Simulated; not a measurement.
# F6KTiHg2, r2SCAN: a self-consistent calculation at fixed positions

Program: an electronic-structure code (development build), plane waves with its own PAW datasets. The cell is a known structure type with other elements put in, at an estimated volume. It was generated, and needn't be a real material.

## Input

Lengths are in Å, energies in eV and positions fractional. Keys for the starting density, mixing and convergence are left out.

```yaml
crystal:
  lattice:
    - [0.0, 4.26715095, 4.26715095]
    - [4.26715095, 0.0, 4.26715095]
    - [4.26715095, 4.26715095, 0.0]
  atoms:
    - { symbol: F, position: [0.785, 0.215, 0.215] }
    - { symbol: F, position: [0.215, 0.785, 0.215] }
    - { symbol: F, position: [0.215, 0.785, 0.785] }
    - { symbol: F, position: [0.785, 0.215, 0.785] }
    - { symbol: F, position: [0.215, 0.215, 0.785] }
    - { symbol: F, position: [0.785, 0.785, 0.215] }
    - { symbol: K, position: [0.5, 0.5, 0.5] }
    - { symbol: Ti, position: [0.0, 0.0, 0.0] }
    - { symbol: Hg, position: [0.25, 0.25, 0.25] }
    - { symbol: Hg, position: [0.75, 0.75, 0.75] }
kpoints:
  mp_grid: { grid: [4, 4, 4], shift: [0.0, 0.0, 0.0] }
magnetization:
  spin_polarized: false
scf:
  occupations: { method: fermi_dirac }
  lower_state_search: "off"
hamiltonian:
  pseudopotentials: { kind: paw }
  xc: r2scan
basis:
  ecutwfc: 500
```

## Result

- Free energy: -36569.3510 eV per cell, -3656.9351 eV per atom (its zero depends on the PAW datasets)
- Energy extrapolated to zero smearing: -36569.2655 eV per cell
- Valence electrons: 103
- k-points at the start of the run: 8
- Spin: not polarised

Electrons near each atom are the smooth valence density's integral over a sphere (radii in Å: F 0.96, K 1.40, Ti 1.40, Hg 1.40). The spheres may overlap, only waves up to 11 Å⁻¹ are summed, and the values aren't ionic charges.

| Atom | Electrons |
|---|---|
| F 1 | 6.77 |
| F 2 | 6.77 |
| F 3 | 6.77 |
| F 4 | 6.77 |
| F 5 | 6.77 |
| F 6 | 6.77 |
| K 7 | 7.97 |
| Ti 8 | 12.92 |
| Hg 9 | 18.41 |
| Hg 10 | 18.41 |

Long-wave Fourier components of the smooth valence density, as its integral over the cell times exp(-iG·r), in electrons:

| h k l | d, Å | Re | Im |
|---|---|---|---|
| 0 0 1 | 4.927 | 10.8 | 0.00 |
| 0 1 0 | 4.927 | 10.8 | 0.00 |
| 1 0 0 | 4.927 | 10.8 | 0.00 |
| 1 1 1 | 4.927 | 10.8 | 0.00 |
| 0 1 1 | 4.267 | -2.20 | 0.00 |
| 1 0 1 | 4.267 | -2.20 | 0.00 |
| 1 1 0 | 4.267 | -2.20 | 0.00 |
| 0 1 -1 | 3.017 | 28.5 | 0.00 |
| 1 0 -1 | 3.017 | 28.5 | 0.00 |
| 1 1 2 | 3.017 | 28.5 | 0.00 |
| 1 -1 0 | 3.017 | 28.5 | 0.00 |
| 1 2 1 | 3.017 | 28.5 | 0.00 |
| 2 1 1 | 3.017 | 28.5 | 0.00 |
| 0 1 2 | 2.573 | 0.13 | 0.00 |

This state isn't known to be the ground state.
